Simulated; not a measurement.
# W2BiCuO8, PBE: a self-consistent calculation at fixed positions

Program: an electronic-structure code (development build), plane waves with its own PAW datasets. The cell is disordered. It was generated, and needn't be a real material.

## Input

Lengths are in Å, energies in eV and positions fractional. Keys for the starting density, mixing and convergence are left out.

```yaml
crystal:
  lattice:
    - [6.279271, -0.760875, -0.691743]
    - [-0.57944, 4.640417, -1.275704]
    - [-1.059133, 0.058688, 6.303215]
  atoms:
    - { symbol: W, position: [0.052459, 0.543154, 0.041162] }
    - { symbol: W, position: [0.600511, 0.789986, 0.907849] }
    - { symbol: Bi, position: [0.724241, 0.549663, 0.438543] }
    - { symbol: Cu, position: [0.980457, 0.099382, 0.376192] }
    - { symbol: O, position: [0.123492, 0.868034, 0.775512] }
    - { symbol: O, position: [0.455879, 0.854826, 0.3372] }
    - { symbol: O, position: [0.25068, 0.314712, 0.758814] }
    - { symbol: O, position: [0.258451, 0.857877, 0.522377] }
    - { symbol: O, position: [0.503312, 0.294769, 0.008938] }
    - { symbol: O, position: [0.33299, 0.484263, 0.490761] }
    - { symbol: O, position: [0.317927, 0.231996, 0.1996] }
    - { symbol: O, position: [0.814071, 0.075429, 0.687936] }
kpoints:
  mp_grid: { grid: [3, 4, 3], shift: [0.0, 0.5, 0.0] }
magnetization:
  spin_polarized: false
scf:
  occupations: { method: fermi_dirac }
  lower_state_search: "off"
hamiltonian:
  pseudopotentials: { kind: paw }
  xc: pbe
basis:
  ecutwfc: 420
```

## Result

- Free energy: -44296.7650 eV per cell, -3691.3971 eV per atom (its zero depends on the PAW datasets)
- Energy extrapolated to zero smearing: -44296.5658 eV per cell
- Valence electrons: 110
- k-points at the start of the run: 18
- Spin: not polarised

Electrons near each atom are the smooth valence density's integral over a sphere (radii in Å: W 1.40, Bi 1.40, Cu 1.40, O 0.95). The spheres may overlap, only waves up to 11 Å⁻¹ are summed, and the values aren't ionic charges.

| Atom | Electrons |
|---|---|
| W 1 | 11.49 |
| W 2 | 11.54 |
| Bi 3 | 12.47 |
| Cu 4 | 18.05 |
| O 5 | 5.27 |
| O 6 | 5.31 |
| O 7 | 5.25 |
| O 8 | 5.22 |
| O 9 | 5.31 |
| O 10 | 5.29 |
| O 11 | 5.29 |
| O 12 | 5.35 |

Long-wave Fourier components of the smooth valence density, as the integral over the cell of the density times exp(-iG·r), in electrons:

| h k l | d, Å | Re | Im |
|---|---|---|---|
| 1 0 0 | 5.870 | 6.91 | -3.70 |
| 0 0 1 | 5.860 | -10.7 | -7.22 |
| 1 0 -1 | 5.085 | -8.76 | 2.23 |
| 0 1 0 | 4.521 | 2.79 | 0.16 |
| 0 1 -1 | 4.260 | -0.51 | 2.21 |
| 1 -1 0 | 4.207 | 15.3 | 9.89 |
| 1 0 1 | 3.590 | -7.48 | -7.09 |
| 1 -1 1 | 3.489 | -12.0 | -6.79 |
| 1 1 -1 | 3.408 | -14.4 | 19.2 |
| 1 -1 -1 | 3.350 | -10.4 | -0.56 |
| 1 1 0 | 3.172 | 3.99 | -8.18 |
| 0 1 1 | 3.147 | -16.6 | 2.70 |
| 2 0 -1 | 3.067 | 2.15 | -1.05 |
| 1 0 -2 | 3.063 | 5.49 | 3.41 |

This state isn't known to be the ground state.
